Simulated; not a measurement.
# Mg2Pd4Tb4, PBE: a self-consistent calculation at fixed positions

Program: an electronic-structure code (development build), plane waves with its own PAW datasets. The cell matches entry 1536959 of the Crystallography Open Database, at 0.981 times its volume per atom.

## Input

Lengths are in Å, energies in eV and positions fractional. Keys for the starting density, mixing and convergence are left out.

```yaml
crystal:
  lattice:
    - [7.57772744, 0.0, 0.0]
    - [0.0, 7.57772744, 0.0]
    - [0.0, 0.0, 3.78160955]
  atoms:
    - { symbol: Mg, position: [0.0, 0.0, 0.0] }
    - { symbol: Mg, position: [0.5, 0.5, 0.0] }
    - { symbol: Pd, position: [0.36806, 0.86806, 0.0], spin: 1.0 }
    - { symbol: Pd, position: [0.13194, 0.36806, 0.0], spin: -1.0 }
    - { symbol: Pd, position: [0.63194, 0.13194, 0.0], spin: 1.0 }
    - { symbol: Pd, position: [0.86806, 0.63194, 0.0], spin: -1.0 }
    - { symbol: Tb, position: [0.16867, 0.66867, 0.5], spin: 6.0 }
    - { symbol: Tb, position: [0.33133, 0.16867, 0.5], spin: -6.0 }
    - { symbol: Tb, position: [0.83133, 0.33133, 0.5], spin: 6.0 }
    - { symbol: Tb, position: [0.66867, 0.83133, 0.5], spin: -6.0 }
kpoints:
  mp_grid: { grid: [3, 3, 5], shift: [0.0, 0.0, 0.0] }
magnetization:
  spin_polarized: true
scf:
  occupations: { method: fermi_dirac, width: 0.0228 }
hamiltonian:
  pseudopotentials: { kind: paw }
  xc: pbe
basis:
  ecutwfc: 420
```

## Result

- Free energy: -71521.0999 eV per cell, -7152.1100 eV per atom (its zero depends on the PAW datasets)
- Energy extrapolated to zero smearing: -71521.0851 eV per cell
- Valence electrons: 168
- k-points at the start of the run: 23 (the crystal's symmetry wasn't imposed)
- Spin: collinear
- Total spin moment of the cell: about 0.0 μB

Electrons near each atom are the smooth valence density's integral over a sphere (radii in Å: Mg 1.40, Pd 1.40, Tb 1.40). The spheres may overlap, only waves up to 11 Å⁻¹ are summed, and the values aren't ionic charges. The spin moments are the program's own, from other spheres that don't overlap.

| Atom | Electrons | Spin moment, μB |
|---|---|---|
| Mg 1 | 8.96 | 0.00 |
| Mg 2 | 8.96 | 0.00 |
| Pd 3 | 17.41 | 0.00 |
| Pd 4 | 17.41 | 0.00 |
| Pd 5 | 17.41 | 0.00 |
| Pd 6 | 17.41 | 0.00 |
| Tb 7 | 16.80 | 5.85 |
| Tb 8 | 16.80 | -5.85 |
| Tb 9 | 16.80 | 5.85 |
| Tb 10 | 16.80 | -5.85 |

Long-wave Fourier components of the smooth valence density, as its integral over the cell times exp(-iG·r), in electrons:

| h k l | d, Å | Re | Im |
|---|---|---|---|
| 1 1 0 | 5.358 | -26.1 | 0.00 |
| 1 -1 0 | 5.358 | -26.1 | 0.00 |
| 0 2 0 | 3.789 | -17.3 | 0.00 |
| 2 0 0 | 3.789 | -17.3 | 0.00 |
| 0 0 1 | 3.782 | 16.3 | 0.00 |
| 1 2 0 | 3.389 | 0.02 | 0.00 |
| 1 -2 0 | 3.389 | -0.02 | 0.00 |
| 2 1 0 | 3.389 | -0.02 | 0.00 |
| 2 -1 0 | 3.389 | 0.02 | 0.00 |
| 1 1 1 | 3.090 | 3.91 | 0.00 |
| 1 1 -1 | 3.090 | 3.91 | 0.00 |
| 1 -1 1 | 3.090 | 3.91 | 0.00 |
| 1 -1 -1 | 3.090 | 3.91 | 0.00 |
| 2 2 0 | 2.679 | 25.2 | 0.00 |

This state isn't known to be the ground state. An open f shell has many self-consistent states, and a run often ends in a higher one.
